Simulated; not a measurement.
# Os2Au4, LDA: a self-consistent calculation at fixed positions

Program: an electronic-structure code (development build), plane waves with its own PAW datasets. The cell is a known structure type with other elements put in, at an estimated volume. It was generated, and needn't be a real material.

## Input

Lengths are in Å, energies in eV and positions fractional. Keys for the starting density, mixing and convergence are left out.

```yaml
crystal:
  lattice:
    - [4.8695244, 0.0, 0.0]
    - [0.0, 4.8695244, 0.0]
    - [0.0, 0.0, 4.8695244]
  atoms:
    - { symbol: Os, position: [0.0, 0.0, 0.0] }
    - { symbol: Os, position: [0.5, 0.5, 0.5] }
    - { symbol: Au, position: [0.25, 0.25, 0.25] }
    - { symbol: Au, position: [0.75, 0.75, 0.25] }
    - { symbol: Au, position: [0.25, 0.75, 0.75] }
    - { symbol: Au, position: [0.75, 0.25, 0.75] }
kpoints:
  mp_grid: { grid: [4, 4, 4], shift: [0.0, 0.0, 0.0] }
magnetization:
  spin_polarized: false
scf:
  occupations: { method: tetrahedron }
  lower_state_search: "off"
hamiltonian:
  pseudopotentials: { kind: paw }
  xc: lda
basis:
  ecutwfc: 420
```

## Result

- Free energy: -73673.7603 eV per cell, -12278.9600 eV per atom (its zero depends on the PAW datasets)
- Valence electrons: 108
- k-points at the start of the run: 10
- Spin: not polarised

Electrons near each atom are the smooth valence density's integral over a sphere (radii in Å: Os 1.40, Au 1.40). The spheres may overlap, only waves up to 11 Å⁻¹ are summed, and the values aren't ionic charges.

| Atom | Electrons |
|---|---|
| Os 1 | 16.92 |
| Os 2 | 16.92 |
| Au 3 | 18.85 |
| Au 4 | 18.85 |
| Au 5 | 18.85 |
| Au 6 | 18.85 |

Long-wave Fourier components of the smooth valence density, as its integral over the cell times exp(-iG·r), in electrons:

| h k l | d, Å | Re | Im |
|---|---|---|---|
| 0 1 1 | 3.443 | 20.5 | 0.00 |
| 0 1 -1 | 3.443 | 20.5 | 0.00 |
| 1 0 1 | 3.443 | 20.5 | 0.00 |
| 1 0 -1 | 3.443 | 20.5 | 0.00 |
| 1 1 0 | 3.443 | 20.5 | 0.00 |
| 1 -1 0 | 3.443 | 20.5 | 0.00 |
| 1 1 1 | 2.811 | 0.00 | 43.9 |
| 1 1 -1 | 2.811 | 0.00 | -43.9 |
| 1 -1 1 | 2.811 | 0.00 | -43.9 |
| 1 -1 -1 | 2.811 | 0.00 | 43.9 |
| 0 0 2 | 2.435 | -23.1 | 0.00 |
| 0 2 0 | 2.435 | -23.1 | 0.00 |
| 2 0 0 | 2.435 | -23.1 | 0.00 |
| 1 1 2 | 1.988 | 10.3 | 0.00 |

This state isn't known to be the ground state.
